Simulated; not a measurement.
# H2C, PBE: a self-consistent calculation at fixed positions

Program: an electronic-structure code (development build), plane waves with its own PAW datasets. The cell is a known structure type with other elements put in, at an estimated volume. It was generated, and needn't be a real material.

## Input

Lengths are in Å, energies in eV and positions fractional. Keys for the starting density, mixing and convergence are left out.

```yaml
crystal:
  lattice:
    - [0.0, 1.77955, 1.77955]
    - [1.77955, 0.0, 1.77955]
    - [1.77955, 1.77955, 0.0]
  atoms:
    - { symbol: H, position: [0.25, 0.25, 0.25] }
    - { symbol: H, position: [0.75, 0.75, 0.75] }
    - { symbol: C, position: [0.0, 0.0, 0.0] }
kpoints:
  mp_grid: { grid: [9, 9, 9], shift: [0.0, 0.0, 0.0] }
magnetization:
  spin_polarized: false
scf:
  occupations: { method: fermi_dirac }
  lower_state_search: "off"
hamiltonian:
  pseudopotentials: { kind: paw }
  xc: pbe
basis:
  ecutwfc: 420
```

## Result

- Free energy: -276.7355 eV per cell, -92.2452 eV per atom (its zero depends on the PAW datasets)
- Energy extrapolated to zero smearing: -276.7230 eV per cell
- Valence electrons: 6
- k-points at the start of the run: 35
- Spin: not polarised

Electrons near each atom are the smooth valence density's integral over a sphere (radii in Å: H 0.66, C 1.06). The spheres may overlap, only waves up to 11 Å⁻¹ are summed, and the values aren't ionic charges.

| Atom | Electrons |
|---|---|
| H 1 | 0.69 |
| H 2 | 0.69 |
| C 3 | 3.76 |

Long-wave Fourier components of the smooth valence density, as the integral over the cell of the density times exp(-iG·r), in electrons:

| h k l | d, Å | Re | Im |
|---|---|---|---|
| 0 0 1 | 2.055 | 1.24 | 0.00 |
| 0 1 0 | 2.055 | 1.24 | 0.00 |
| 1 0 0 | 2.055 | 1.24 | 0.00 |
| 1 1 1 | 2.055 | 1.24 | 0.00 |
| 0 1 1 | 1.780 | 0.24 | 0.00 |
| 1 0 1 | 1.780 | 0.24 | 0.00 |
| 1 1 0 | 1.780 | 0.24 | 0.00 |
| 0 1 -1 | 1.258 | 0.43 | 0.00 |
| 1 0 -1 | 1.258 | 0.43 | 0.00 |
| 1 1 2 | 1.258 | 0.43 | 0.00 |
| 1 2 1 | 1.258 | 0.43 | 0.00 |
| 1 -1 0 | 1.258 | 0.43 | 0.00 |
| 2 1 1 | 1.258 | 0.43 | 0.00 |
| 0 1 2 | 1.073 | 0.03 | 0.00 |

This state isn't known to be the ground state.
